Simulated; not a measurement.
# Ni2Bi4, r2SCAN +U with spin-orbit coupling: a self-consistent calculation at fixed positions

Program: an electronic-structure code (development build), plane waves with its own PAW datasets. The cell is strained, with displaced atoms. It was generated, and needn't be a real material.

## Input

Lengths are in Å, energies in eV and positions fractional. Keys for the starting density, mixing and convergence are left out.

```yaml
crystal:
  lattice:
    - [0.000471, 4.057853, -1.2e-05]
    - [6.429517, -2.02818, -0.001254]
    - [1.05613, 0.000138, -5.431356]
  atoms:
    - { symbol: Ni, position: [0.204116, 0.440788, 0.631568], spin: 2, spin_axis: [0.99862, 0.0418, -0.03191] }
    - { symbol: Ni, position: [0.786564, 0.550529, 0.369894], spin: 2, spin_axis: [0.99862, 0.0418, -0.03191] }
    - { symbol: Bi, position: [0.427768, 0.827878, 0.269595] }
    - { symbol: Bi, position: [0.652423, 0.210035, 0.705822] }
    - { symbol: Bi, position: [0.212746, 0.334705, 0.099717] }
    - { symbol: Bi, position: [0.817741, 0.626425, 0.849165] }
kpoints:
  mp_grid: { grid: [5, 3, 4], shift: [0.0, 0.0, 0.5] }
magnetization:
  noncollinear: true
  spin_orbit: true
scf:
  occupations: { method: fermi_dirac }
hamiltonian:
  pseudopotentials: { kind: paw_fr }
  xc: r2scan
  hubbard:
    projectors: all-electron-ortho-atomic
    sites: [{ species: Ni, l: d, u_eff: 5.27 }]
basis:
  ecutwfc: 500
```

## Result

- Free energy: -61190.5033 eV per cell, -10198.4172 eV per atom (its zero depends on the PAW datasets)
- Energy extrapolated to zero smearing: -61190.4655 eV per cell
- Valence electrons: 96
- k-points at the start of the run: 60
- Spin: spinor wavefunctions
- Total spin moment of the cell: about (0.9, 0.0, 0.0) μB

Electrons near each atom are the smooth valence density's integral over a sphere (radii in Å: Ni 1.38, Bi 1.40). The spheres may overlap, only waves up to 11 Å⁻¹ are summed, and the values aren't ionic charges. The spin moments are the program's own, under a smooth weight round each atom that overlaps its neighbours', so an atom can show some of a neighbour's spin and they needn't add up to the total.

| Atom | Electrons | Spin moment (x, y, z), μB |
|---|---|---|
| Ni 1 | 18.18 | 0.02, 0.00, 0.00 |
| Ni 2 | 17.67 | 0.92, 0.04, -0.03 |
| Bi 3 | 12.92 | -0.01, 0.00, 0.00 |
| Bi 4 | 13.12 | 0.00, 0.00, 0.00 |
| Bi 5 | 13.01 | -0.01, 0.00, 0.00 |
| Bi 6 | 13.02 | 0.00, 0.00, 0.00 |

Eigenvalues of the Hubbard occupation matrices (spin and orbital together):

- Ni 1 3d: 0.87 0.88 0.89 0.90 0.93 0.93 0.94 0.95 0.95 0.95
- Ni 2 3d: 0.07 0.94 0.95 0.96 0.96 0.97 0.97 0.98 0.98 0.99

Long-wave Fourier components of the smooth valence density, as its integral over the cell times exp(-iG·r), in electrons:

| h k l | d, Å | Re | Im |
|---|---|---|---|
| 0 1 0 | 6.311 | -37.8 | -3.84 |
| 0 0 1 | 5.431 | -10.4 | 2.50 |
| 0 1 1 | 4.571 | 25.8 | -6.31 |
| 1 0 0 | 3.863 | -0.50 | 3.21 |
| 1 -1 0 | 3.863 | -4.02 | 0.07 |
| 0 1 -1 | 3.776 | -4.52 | 4.19 |
| 1 0 1 | 3.239 | -0.57 | 1.46 |
| 1 -1 -1 | 3.239 | 11.0 | 2.36 |
| 0 2 0 | 3.156 | 5.42 | 3.14 |
| 1 0 -1 | 3.065 | 1.69 | -8.57 |
| 1 -1 1 | 3.064 | 4.37 | -1.54 |
| 0 2 1 | 2.988 | -7.23 | -0.27 |
| 1 1 0 | 2.921 | -25.3 | -2.97 |
| 1 -2 0 | 2.921 | -23.9 | 5.24 |

This state isn't known to be the ground state.
